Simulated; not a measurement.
# C2OSnH8, r2SCAN: a self-consistent calculation at fixed positions

Program: an electronic-structure code (development build), plane waves with its own PAW datasets. The system is an isolated atom, molecule or cluster in a periodic box.

## Input

Lengths are in Å, energies in eV and positions fractional. Keys for the starting density, mixing and convergence are left out.

```yaml
crystal:
  lattice:
    - [13.293983, 0.0, 0.0]
    - [0.0, 10.208141, 0.0]
    - [0.0, 0.0, 11.248414]
  atoms:
    - { symbol: C, position: [0.655906959, 0.508698132, 0.550936894] }
    - { symbol: O, position: [0.572836991, 0.441639773, 0.592088205] }
    - { symbol: C, position: [0.490270165, 0.534004934, 0.596376014] }
    - { symbol: Sn, position: [0.407359024, 0.523866121, 0.431501582] }
    - { symbol: H, position: [0.673687374, 0.58900387, 0.605833586] }
    - { symbol: H, position: [0.642261861, 0.541929654, 0.463070214] }
    - { symbol: H, position: [0.717684097, 0.441913893, 0.548982795] }
    - { symbol: H, position: [0.514504606, 0.632342203, 0.60804833] }
    - { symbol: H, position: [0.439974918, 0.50806953, 0.666343817] }
    - { symbol: H, position: [0.454279869, 0.630353538, 0.333656183] }
    - { symbol: H, position: [0.417373021, 0.367657797, 0.376291867] }
    - { symbol: H, position: [0.282315903, 0.558736931, 0.459403708] }
kpoints:
  mp_grid: { grid: [1, 1, 1], shift: [0.0, 0.0, 0.0] }
magnetization:
  spin_polarized: false
scf:
  occupations: { method: gaussian, width: 0.0816 }
  lower_state_search: "off"
hamiltonian:
  pseudopotentials: { kind: paw }
  xc: r2scan
basis:
  ecutwfc: 500
```

## Result

- Free energy: -7235.9153 eV per cell, -602.9929 eV per atom (its zero depends on the PAW datasets)
- Energy extrapolated to zero smearing: -7235.9153 eV per cell
- Valence electrons: 36
- k-points at the start of the run: 1
- Spin: not polarised

Electrons near each atom are the smooth valence density's integral over a sphere (radii in Å: C 1.06, O 0.95, Sn 1.40, H 0.66). The spheres may overlap, only waves up to 11 Å⁻¹ are summed, and the values aren't ionic charges.

| Atom | Electrons |
|---|---|
| C 1 | 4.99 |
| O 2 | 6.00 |
| C 3 | 4.58 |
| Sn 4 | 12.63 |
| H 5 | 0.94 |
| H 6 | 0.94 |
| H 7 | 0.92 |
| H 8 | 0.92 |
| H 9 | 0.92 |
| H 10 | 0.68 |
| H 11 | 0.66 |
| H 12 | 0.66 |

Long-wave Fourier components of the smooth valence density, as its integral over the cell times exp(-iG·r), in electrons:

| h k l | d, Å | Re | Im |
|---|---|---|---|
| 1 0 0 | 13.294 | -27.8 | -1.25 |
| 0 0 1 | 11.248 | -29.8 | 1.35 |
| 0 1 0 | 10.208 | -32.5 | 2.29 |
| 1 0 1 | 8.587 | 16.2 | -0.42 |
| 1 0 -1 | 8.587 | 29.1 | 2.04 |
| 1 1 0 | 8.097 | 26.7 | -0.58 |
| 1 -1 0 | 8.097 | 23.3 | 2.80 |
| 0 1 1 | 7.559 | 28.1 | -3.21 |
| 0 1 -1 | 7.559 | 26.0 | -0.36 |
| 2 0 0 | 6.647 | 10.9 | 3.93 |
| 1 1 1 | 6.571 | -17.2 | 1.72 |
| 1 1 -1 | 6.571 | -26.9 | -0.70 |
| 1 -1 1 | 6.571 | -12.5 | -0.64 |
| 1 -1 -1 | 6.571 | -25.6 | -3.38 |

This state isn't known to be the ground state.
